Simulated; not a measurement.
# TlCl, PBE0 with spin-orbit coupling: a self-consistent calculation at fixed positions

Program: an electronic-structure code (development build), plane waves with its own PAW datasets. The cell is a known structure type with other elements put in, at an estimated volume. It was generated, and needn't be a real material.

## Input

Lengths are in Å, energies in eV and positions fractional. Keys for the starting density, mixing and convergence are left out.

```yaml
crystal:
  lattice:
    - [3.80317, 0.0, 0.0]
    - [0.0, 3.80317, 0.0]
    - [0.0, 0.0, 3.80317]
  atoms:
    - { symbol: Tl, position: [0.0, 0.0, 0.0] }
    - { symbol: Cl, position: [0.5, 0.5, 0.5] }
kpoints:
  mp_grid: { grid: [3, 3, 3], shift: [0, 0, 0] }
magnetization:
  noncollinear: true
  spin_orbit: true
scf:
  occupations: { method: fermi_dirac, width: 0.0862 }
hamiltonian:
  pseudopotentials: { kind: paw_fr }
  xc: pbe0
basis:
  ecutwfc: 420
```

## Result

The hybrid ran on the mesh above. Its free energy and density were then corrected to a 5×5×5 mesh, by adding the change that a PBE run showed between the two meshes.

- Free energy: -12535.9020 eV per cell, -6267.9510 eV per atom (its zero depends on the PAW datasets)
- Valence electrons: 20
- k-points at the start of the run: 4
- Spin: spinor wavefunctions, with every site's spin moment under 0.01 μB

Electrons near each atom are the smooth valence density's integral over a sphere (radii in Å: Tl 1.40, Cl 1.28). The spheres may overlap, only waves up to 11 Å⁻¹ are summed, and the values aren't ionic charges.

| Atom | Electrons |
|---|---|
| Tl 1 | 11.12 |
| Cl 2 | 6.19 |

Long-wave Fourier components of the smooth valence density, as its integral over the cell times exp(-iG·r), in electrons:

| h k l | d, Å | Re | Im |
|---|---|---|---|
| 0 0 1 | 3.803 | 3.84 | 0.00 |
| 0 1 0 | 3.803 | 3.84 | 0.00 |
| 1 0 0 | 3.803 | 3.84 | 0.00 |
| 0 1 1 | 2.689 | 9.09 | 0.00 |
| 0 1 -1 | 2.689 | 9.09 | 0.00 |
| 1 0 1 | 2.689 | 9.09 | 0.00 |
| 1 0 -1 | 2.689 | 9.09 | 0.00 |
| 1 1 0 | 2.689 | 9.09 | 0.00 |
| 1 -1 0 | 2.689 | 9.09 | 0.00 |
| 1 1 1 | 2.196 | 2.78 | 0.00 |
| 1 1 -1 | 2.196 | 2.78 | 0.00 |
| 1 -1 1 | 2.196 | 2.78 | 0.00 |
| 1 -1 -1 | 2.196 | 2.78 | 0.00 |
| 0 0 2 | 1.902 | 4.59 | 0.00 |

This state isn't known to be the ground state.
